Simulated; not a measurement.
# Cu2Se2, PBE: a self-consistent calculation at fixed positions

Program: an electronic-structure code (development build), plane waves with its own PAW datasets. The cell is a known structure type with other elements put in, at an estimated volume. It was generated, and needn't be a real material.

## Input

Lengths are in Å, energies in eV and positions fractional. Keys for the starting density, mixing and convergence are left out.

```yaml
crystal:
  lattice:
    - [2.64849198, 2.64849198, 0.0]
    - [-2.64849198, 2.64849198, 0.0]
    - [0.0, 0.0, 5.29698396]
  atoms:
    - { symbol: Cu, position: [0.0, 0.0, 0.0], spin: 1.0 }
    - { symbol: Cu, position: [0.5, 0.5, 0.5], spin: 1.0 }
    - { symbol: Se, position: [0.0, 0.0, 0.5] }
    - { symbol: Se, position: [0.5, 0.5, 0.0] }
kpoints:
  mp_grid: { grid: [5, 5, 4], shift: [0.0, 0.0, 0.5] }
magnetization:
  spin_polarized: true
scf:
  occupations: { method: fermi_dirac, width: 0.0123 }
hamiltonian:
  pseudopotentials: { kind: paw }
  xc: pbe
basis:
  ecutwfc: 420
```

## Result

- Free energy: -24188.6010 eV per cell, -6047.1502 eV per atom (its zero depends on the PAW datasets)
- Energy extrapolated to zero smearing: -24188.5998 eV per cell
- Valence electrons: 70
- k-points at the start of the run: 12
- Spin: collinear, with every site's spin moment under 0.01 μB

Electrons near each atom are the smooth valence density's integral over a sphere (radii in Å: Cu 1.40, Se 1.40). The spheres may overlap, only waves up to 11 Å⁻¹ are summed, and the values aren't ionic charges.

| Atom | Electrons |
|---|---|
| Cu 1 | 18.38 |
| Cu 2 | 18.38 |
| Se 3 | 15.00 |
| Se 4 | 15.00 |

Long-wave Fourier components of the smooth valence density, as the integral over the cell of the density times exp(-iG·r), in electrons:

| h k l | d, Å | Re | Im |
|---|---|---|---|
| 1 0 1 | 3.058 | 7.32 | 0.00 |
| 1 0 -1 | 3.058 | 7.32 | 0.00 |
| 0 1 1 | 3.058 | 7.32 | 0.00 |
| 0 1 -1 | 3.058 | 7.32 | 0.00 |
| 1 -1 0 | 2.648 | 47.1 | 0.00 |
| 0 0 2 | 2.648 | 47.1 | 0.00 |
| 1 1 0 | 2.648 | 47.1 | 0.00 |
| 0 2 0 | 1.873 | 36.1 | 0.00 |
| 1 1 2 | 1.873 | 36.1 | 0.00 |
| 1 1 -2 | 1.873 | 36.1 | 0.00 |
| 1 -1 2 | 1.873 | 36.1 | 0.00 |
| 1 -1 -2 | 1.873 | 36.1 | 0.00 |
| 2 0 0 | 1.873 | 36.1 | 0.00 |
| 1 0 3 | 1.597 | 6.41 | 0.00 |

This state isn't known to be the ground state.
